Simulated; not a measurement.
# LiCl, ωPBEh: a self-consistent calculation at fixed positions

Program: an electronic-structure code (development build), plane waves with its own PAW datasets. The cell is a known structure type with other elements put in, at an estimated volume, with no exact symmetry. It was generated, and needn't be a real material.

## Input

Lengths are in Å, energies in eV and positions fractional. Keys for the starting density, mixing and convergence are left out.

```yaml
crystal:
  lattice:
    - [0.00459068, 2.40153204, 2.36220671]
    - [2.40172616, 0.01248645, 2.35430995]
    - [2.41575868, 2.40766879, -0.00154706]
  atoms:
    - { symbol: Li, position: [0.995762, 0.988107, 0.020472] }
    - { symbol: Cl, position: [0.472891, 0.512728, 0.475275] }
kpoints:
  mp_grid: { grid: [4, 4, 4], shift: [0, 0, 0] }
magnetization:
  spin_polarized: false
scf:
  occupations: { method: gaussian, width: 0.2812 }
hamiltonian:
  pseudopotentials: { kind: paw }
  xc: wpbeh
basis:
  ecutwfc: 420
```

## Result

The hybrid ran on the mesh above. Its free energy and density were then corrected to a 6×7×6 mesh, by adding the change that a PBE run showed between the two meshes.

- Free energy: -1289.3390 eV per cell, -644.6695 eV per atom (its zero depends on the PAW datasets)
- Valence electrons: 10
- k-points at the start of the run: 36
- Spin: not polarised

Electrons near each atom are the smooth valence density's integral over a sphere (radii in Å: Li 1.40, Cl 1.28). The spheres may overlap, only waves up to 11 Å⁻¹ are summed, and the values aren't ionic charges.

| Atom | Electrons |
|---|---|
| Li 1 | 3.18 |
| Cl 2 | 6.37 |

Long-wave Fourier components of the smooth valence density, as its integral over the cell times exp(-iG·r), in electrons:

| h k l | d, Å | Re | Im |
|---|---|---|---|
| 0 0 1 | 2.765 | -1.35 | -0.74 |
| 1 1 1 | 2.763 | -1.27 | -0.83 |
| 1 0 0 | 2.756 | -1.31 | -0.49 |
| 0 1 0 | 2.744 | -1.33 | 0.39 |
| 0 1 1 | 2.406 | 4.03 | 0.09 |
| 1 0 1 | 2.398 | 3.88 | 0.58 |
| 1 1 0 | 2.359 | 3.89 | 0.37 |
| 1 1 2 | 1.705 | 1.95 | 0.05 |
| 1 -1 0 | 1.692 | 1.95 | 0.09 |
| 1 0 -1 | 1.688 | 1.95 | 0.22 |
| 2 1 1 | 1.684 | 1.89 | 0.25 |
| 1 2 1 | 1.681 | 1.93 | 0.16 |
| 0 1 -1 | 1.679 | 1.89 | 0.13 |
| 0 1 2 | 1.452 | 1.06 | -0.26 |

This state isn't known to be the ground state.
